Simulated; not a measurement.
# O2GaLi, a composed functional: a self-consistent calculation at fixed positions

Program: an electronic-structure code (development build), plane waves with its own PAW datasets. The cell matches entry 1541860 of the Crystallography Open Database, at 1.033 times its volume per atom.

## Input

Lengths are in Å, energies in eV and positions fractional. Keys for the starting density, mixing and convergence are left out.

```yaml
crystal:
  lattice:
    - [2.942931, 0.0, 0.0]
    - [-1.471465, 2.548653, 0.0]
    - [-1.471465, 0.849551, 4.87439]
  atoms:
    - { symbol: O, position: [0.2417, 0.7583, 0.7251] }
    - { symbol: O, position: [0.7583, 0.2417, 0.2749] }
    - { symbol: Ga, position: [0.5, 0.5, 0.5] }
    - { symbol: Li, position: [0.0, 0.0, 0.0] }
kpoints:
  mp_grid: { grid: [7, 7, 4], shift: [0.5, 0.5, 0.0] }
magnetization:
  spin_polarized: false
scf:
  occupations: { method: fermi_dirac }
  lower_state_search: "off"
hamiltonian:
  pseudopotentials: { kind: paw }
  xc: { exchange: { slater: 0.71, rpbe: 0.29 }, correlation: pbesol }
basis:
  ecutwfc: 420
```

## Result

- Free energy: -5026.4706 eV per cell, -1256.6177 eV per atom (its zero depends on the PAW datasets)
- Energy extrapolated to zero smearing: -5026.4706 eV per cell
- Valence electrons: 28
- k-points at the start of the run: 60
- Spin: not polarised

Electrons near each atom are the smooth valence density's integral over a sphere (radii in Å: O 0.95, Ga 1.40, Li 1.40). The spheres may overlap, only waves up to 11 Å⁻¹ are summed, and the values aren't ionic charges.

| Atom | Electrons |
|---|---|
| O 1 | 5.68 |
| O 2 | 5.68 |
| Ga 3 | 12.83 |
| Li 4 | 3.19 |

Long-wave Fourier components of the smooth valence density, as its integral over the cell times exp(-iG·r), in electrons:

| h k l | d, Å | Re | Im |
|---|---|---|---|
| 0 0 1 | 4.874 | -10.3 | 0.00 |
| 1 -1 -1 | 2.511 | -6.04 | 0.00 |
| 0 1 0 | 2.511 | -6.04 | 0.00 |
| 1 0 0 | 2.511 | -6.04 | 0.00 |
| 0 0 2 | 2.437 | 2.49 | 0.00 |
| 1 -1 0 | 2.407 | 2.13 | 0.00 |
| 0 1 1 | 2.407 | 2.13 | 0.00 |
| 1 0 -1 | 2.407 | 2.13 | 0.00 |
| 0 1 -1 | 2.091 | 15.0 | 0.00 |
| 1 0 1 | 2.091 | 15.0 | 0.00 |
| 1 -1 -2 | 2.091 | 15.0 | 0.00 |
| 0 1 2 | 1.921 | -3.86 | 0.00 |
| 1 0 -2 | 1.921 | -3.86 | 0.00 |
| 1 -1 1 | 1.921 | -3.86 | 0.00 |

This state isn't known to be the ground state.
